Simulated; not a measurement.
# Ir3Be2Dy, r2SCAN: a self-consistent calculation at fixed positions

Program: an electronic-structure code (development build), plane waves with its own PAW datasets. The cell is a known structure type with other elements put in, then strained and with its atoms displaced. It was generated, and needn't be a real material.

## Input

Lengths are in Å, energies in eV and positions fractional. Keys for the starting density, mixing and convergence are left out.

```yaml
crystal:
  lattice:
    - [5.255643, -0.033966, -0.006676]
    - [-2.657237, 4.58673, 0.016932]
    - [-0.003961, 0.009313, 3.150637]
  atoms:
    - { symbol: Ir, position: [0.500596, 0.995041, 0.444546] }
    - { symbol: Ir, position: [0.473517, 0.478171, 0.527539] }
    - { symbol: Ir, position: [0.014, 0.52071, 0.518831] }
    - { symbol: Be, position: [0.325779, 0.638109, 0.03033] }
    - { symbol: Be, position: [0.66415, 0.339871, 0.973108] }
    - { symbol: Dy, position: [0.014662, 0.979533, 0.95892] }
kpoints:
  mp_grid: { grid: [4, 4, 6], shift: [0.0, 0.0, 0.5] }
magnetization:
  spin_polarized: false
scf:
  occupations: { method: cold, width: 0.0747 }
hamiltonian:
  pseudopotentials: { kind: paw }
  xc: r2scan
basis:
  ecutwfc: 500
```

## Result

- Free energy: -46648.5188 eV per cell, -7774.7531 eV per atom (its zero depends on the PAW datasets)
- Energy extrapolated to zero smearing: -46648.5150 eV per cell
- Valence electrons: 75
- k-points at the start of the run: 48
- Spin: not polarised

Electrons near each atom are the smooth valence density's integral over a sphere (radii in Å: Ir 1.40, Be 1.31, Dy 1.40). The spheres may overlap, only waves up to 11 Å⁻¹ are summed, and the values aren't ionic charges.

| Atom | Electrons |
|---|---|
| Ir 1 | 16.49 |
| Ir 2 | 16.62 |
| Ir 3 | 16.61 |
| Be 4 | 3.91 |
| Be 5 | 3.53 |
| Dy 6 | 18.03 |

Long-wave Fourier components of the smooth valence density, as its integral over the cell times exp(-iG·r), in electrons:

| h k l | d, Å | Re | Im |
|---|---|---|---|
| 1 -1 0 | 4.581 | 1.11 | -3.17 |
| 0 1 0 | 4.569 | 1.17 | 2.28 |
| 1 0 0 | 4.531 | 1.39 | -4.85 |
| 0 0 1 | 3.151 | -16.4 | 2.80 |
| 1 -2 0 | 2.650 | 2.71 | -1.02 |
| 2 -1 0 | 2.628 | 3.09 | -5.11 |
| 1 1 0 | 2.621 | 3.27 | 4.72 |
| 1 -1 -1 | 2.602 | 17.4 | -8.74 |
| 0 1 1 | 2.601 | 18.9 | -1.39 |
| 1 -1 1 | 2.590 | 19.1 | 3.67 |
| 1 0 1 | 2.588 | 18.6 | 6.40 |
| 0 1 -1 | 2.587 | 19.0 | 3.68 |
| 1 0 -1 | 2.586 | 17.7 | -4.23 |
| 2 -2 0 | 2.291 | 30.0 | -3.70 |

This state isn't known to be the ground state.
